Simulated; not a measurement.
# Cd2Pr2, PBE: a self-consistent calculation at fixed positions

Program: an electronic-structure code (development build), plane waves with its own PAW datasets. The cell matches entry 9008812 of the Crystallography Open Database, at 1.023 times its volume per atom.

## Input

Lengths are in Å, energies in eV and positions fractional. Keys for the starting density, mixing and convergence are left out.

```yaml
crystal:
  lattice:
    - [3.84934445, 0.0, 0.0]
    - [0.0, 7.69868889, 0.0]
    - [0.0, 0.0, 3.84934445]
  atoms:
    - { symbol: Cd, position: [0.0, 0.0, 0.0] }
    - { symbol: Cd, position: [0.0, 0.5, 0.0] }
    - { symbol: Pr, position: [0.5, 0.25, 0.5], spin: 2.0 }
    - { symbol: Pr, position: [0.5, 0.75, 0.5], spin: 2.0 }
kpoints:
  mp_grid: { grid: [5, 3, 5], shift: [0.5, 0.0, 0.5] }
magnetization:
  spin_polarized: true
scf:
  occupations: { method: methfessel_paxton, width: 0.0634 }
hamiltonian:
  pseudopotentials: { kind: paw }
  xc: pbe
basis:
  ecutwfc: 420
```

## Result

- Free energy: -30379.0227 eV per cell, -7594.7557 eV per atom (its zero depends on the PAW datasets)
- Energy extrapolated to zero smearing: -30379.0239 eV per cell
- Valence electrons: 66
- k-points at the start of the run: 38 (the crystal's symmetry wasn't imposed)
- Spin: collinear
- Total spin moment of the cell: about 5.4 μB

Electrons near each atom are the smooth valence density's integral over a sphere (radii in Å: Cd 1.40, Pr 1.40). The spheres may overlap, only waves up to 11 Å⁻¹ are summed, and the values aren't ionic charges. The spin moments are the program's own, from other spheres that don't overlap.

| Atom | Electrons | Spin moment, μB |
|---|---|---|
| Cd 1 | 18.81 | 0.04 |
| Cd 2 | 18.81 | 0.04 |
| Pr 3 | 10.44 | 2.41 |
| Pr 4 | 10.44 | 2.41 |

Long-wave Fourier components of the smooth valence density, as its integral over the cell times exp(-iG·r), in electrons:

| h k l | d, Å | Re | Im |
|---|---|---|---|
| 0 0 1 | 3.849 | 16.0 | 0.00 |
| 1 0 0 | 3.849 | 16.0 | 0.00 |
| 0 2 0 | 3.849 | 16.0 | 0.00 |
| 1 0 1 | 2.722 | 34.7 | 0.00 |
| 1 0 -1 | 2.722 | 34.7 | 0.00 |
| 0 2 1 | 2.722 | 34.8 | 0.00 |
| 0 2 -1 | 2.722 | 34.8 | 0.00 |
| 1 2 0 | 2.722 | 34.7 | 0.00 |
| 1 -2 0 | 2.722 | 34.7 | 0.00 |
| 1 2 1 | 2.222 | 14.0 | 0.00 |
| 1 2 -1 | 2.222 | 14.0 | 0.00 |
| 1 -2 1 | 2.222 | 14.0 | 0.00 |
| 1 -2 -1 | 2.222 | 14.0 | 0.00 |
| 0 0 2 | 1.925 | 22.0 | 0.00 |

This state isn't known to be the ground state. An open f shell has many self-consistent states, and a run often ends in a higher one.
